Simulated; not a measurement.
# LuS2Cs, r2SCAN: a self-consistent calculation at fixed positions

Program: an electronic-structure code (development build), plane waves with its own PAW datasets. The cell is a known structure type with other elements put in, at an estimated volume. It was generated, and needn't be a real material.

## Input

Lengths are in Å, energies in eV and positions fractional. Keys for the starting density, mixing and convergence are left out.

```yaml
crystal:
  lattice:
    - [2.015226, 3.490467, 0.0]
    - [-2.015226, 3.490467, 0.0]
    - [0.0, -2.326978, 7.687924]
  atoms:
    - { symbol: Lu, position: [0.5, 0.5, 0.5] }
    - { symbol: S, position: [0.2303, 0.2303, 0.6909] }
    - { symbol: S, position: [0.7697, 0.7697, 0.3091] }
    - { symbol: Cs, position: [0.0, 0.0, 0.0] }
kpoints:
  mp_grid: { grid: [5, 5, 3], shift: [0.5, 0.5, 0.5] }
magnetization:
  spin_polarized: false
scf:
  occupations: { method: fermi_dirac }
  lower_state_search: "off"
hamiltonian:
  pseudopotentials: { kind: paw }
  xc: r2scan
basis:
  ecutwfc: 500
```

## Result

- Free energy: -22249.4910 eV per cell, -5562.3727 eV per atom (its zero depends on the PAW datasets)
- Energy extrapolated to zero smearing: -22249.4910 eV per cell
- Valence electrons: 46
- k-points at the start of the run: 24
- Spin: not polarised

Electrons near each atom are the smooth valence density's integral over a sphere (radii in Å: Lu 1.40, S 1.32, Cs 1.40). The spheres may overlap, only waves up to 11 Å⁻¹ are summed, and the values aren't ionic charges.

| Atom | Electrons |
|---|---|
| Lu 1 | 22.74 |
| S 2 | 5.42 |
| S 3 | 5.42 |
| Cs 4 | 6.74 |

Long-wave Fourier components of the smooth valence density, as its integral over the cell times exp(-iG·r), in electrons:

| h k l | d, Å | Re | Im |
|---|---|---|---|
| 0 0 1 | 7.688 | -19.7 | 0.00 |
| 0 0 2 | 3.844 | 18.1 | 0.00 |
| 0 1 0 | 3.451 | -13.7 | 0.00 |
| 1 0 0 | 3.451 | -13.7 | 0.00 |
| 1 1 -1 | 3.451 | -13.7 | 0.00 |
| 1 1 0 | 3.341 | 15.6 | 0.00 |
| 0 1 -1 | 3.341 | 15.6 | 0.00 |
| 1 0 -1 | 3.341 | 15.6 | 0.00 |
| 0 1 1 | 2.986 | 24.8 | 0.00 |
| 1 0 1 | 2.986 | 24.8 | 0.00 |
| 1 1 -2 | 2.986 | 24.8 | 0.00 |
| 0 1 -2 | 2.783 | -11.2 | 0.00 |
| 1 0 -2 | 2.783 | -11.2 | 0.00 |
| 1 1 1 | 2.783 | -11.2 | 0.00 |

This state isn't known to be the ground state.
